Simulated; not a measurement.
# Ni2TaO3, r2SCAN +U: a self-consistent calculation at fixed positions

Program: an electronic-structure code (development build), plane waves with its own PAW datasets. The cell is a known structure type with other elements put in, at an estimated volume. It was generated, and needn't be a real material.

## Input

Lengths are in Å, energies in eV and positions fractional. Keys for the starting density, mixing and convergence are left out.

```yaml
crystal:
  lattice:
    - [2.571514, 4.453992, 0.0]
    - [-2.571514, 4.453992, 0.0]
    - [0.0, 0.0, 3.458327]
  atoms:
    - { symbol: Ni, position: [0.3333, 0.3334, 0.5], spin: -2.0 }
    - { symbol: Ni, position: [0.6666, 0.6667, 0.5], spin: 2.0 }
    - { symbol: Ta, position: [0.0, 0.0, 0.0], spin: 0.0 }
    - { symbol: O, position: [0.5, 0.5, 0.0], spin: 0.0 }
    - { symbol: O, position: [0.5, 0.0, 0.0], spin: 0.0 }
    - { symbol: O, position: [0.0, 0.5, 0.0], spin: 0.0 }
kpoints:
  mp_grid: { grid: [4, 4, 5], shift: [0.0, 0.0, 0.0] }
magnetization:
  spin_polarized: true
scf:
  occupations: { method: tetrahedron }
hamiltonian:
  pseudopotentials: { kind: paw }
  xc: r2scan
  hubbard:
    projectors: atomic
    sites: [{ species: Ni, l: d, u_eff: 2.5 }]
    double_counting: amf
basis:
  ecutwfc: 500
```

## Result

- Free energy: -23335.5789 eV per cell, -3889.2632 eV per atom (its zero depends on the PAW datasets)
- Valence electrons: 67
- k-points at the start of the run: 42 (the crystal's symmetry wasn't imposed)
- Spin: collinear
- Total spin moment of the cell: about -1.6 μB

Electrons near each atom are the smooth valence density's integral over a sphere (radii in Å: Ni 1.38, Ta 1.40, O 0.95). The spheres may overlap, only waves up to 11 Å⁻¹ are summed, and the values aren't ionic charges. The spin moments are the program's own, from other spheres that don't overlap.

| Atom | Electrons | Spin moment, μB |
|---|---|---|
| Ni 1 | 16.88 | -1.70 |
| Ni 2 | 16.88 | 1.66 |
| Ta 3 | 10.53 | -0.90 |
| O 4 | 5.58 | -0.03 |
| O 5 | 5.58 | -0.03 |
| O 6 | 5.58 | -0.03 |

Long-wave Fourier components of the smooth valence density, as its integral over the cell times exp(-iG·r), in electrons:

| h k l | d, Å | Re | Im |
|---|---|---|---|
| 0 1 0 | 4.454 | -11.7 | 0.00 |
| 1 0 0 | 4.454 | -11.7 | -0.01 |
| 1 1 0 | 4.454 | -11.6 | 0.00 |
| 0 0 1 | 3.458 | -6.60 | -0.03 |
| 0 1 1 | 2.732 | 14.2 | 0.01 |
| 0 1 -1 | 2.732 | 14.2 | -0.01 |
| 1 0 1 | 2.732 | 14.2 | 0.02 |
| 1 0 -1 | 2.732 | 14.2 | 0.00 |
| 1 1 1 | 2.732 | 14.2 | 0.01 |
| 1 1 -1 | 2.732 | 14.2 | -0.01 |
| 1 -1 0 | 2.571 | 26.3 | 0.02 |
| 1 2 0 | 2.571 | 26.3 | -0.01 |
| 2 1 0 | 2.571 | 26.3 | 0.01 |
| 0 2 0 | 2.227 | 3.41 | 0.00 |

This state isn't known to be the ground state.
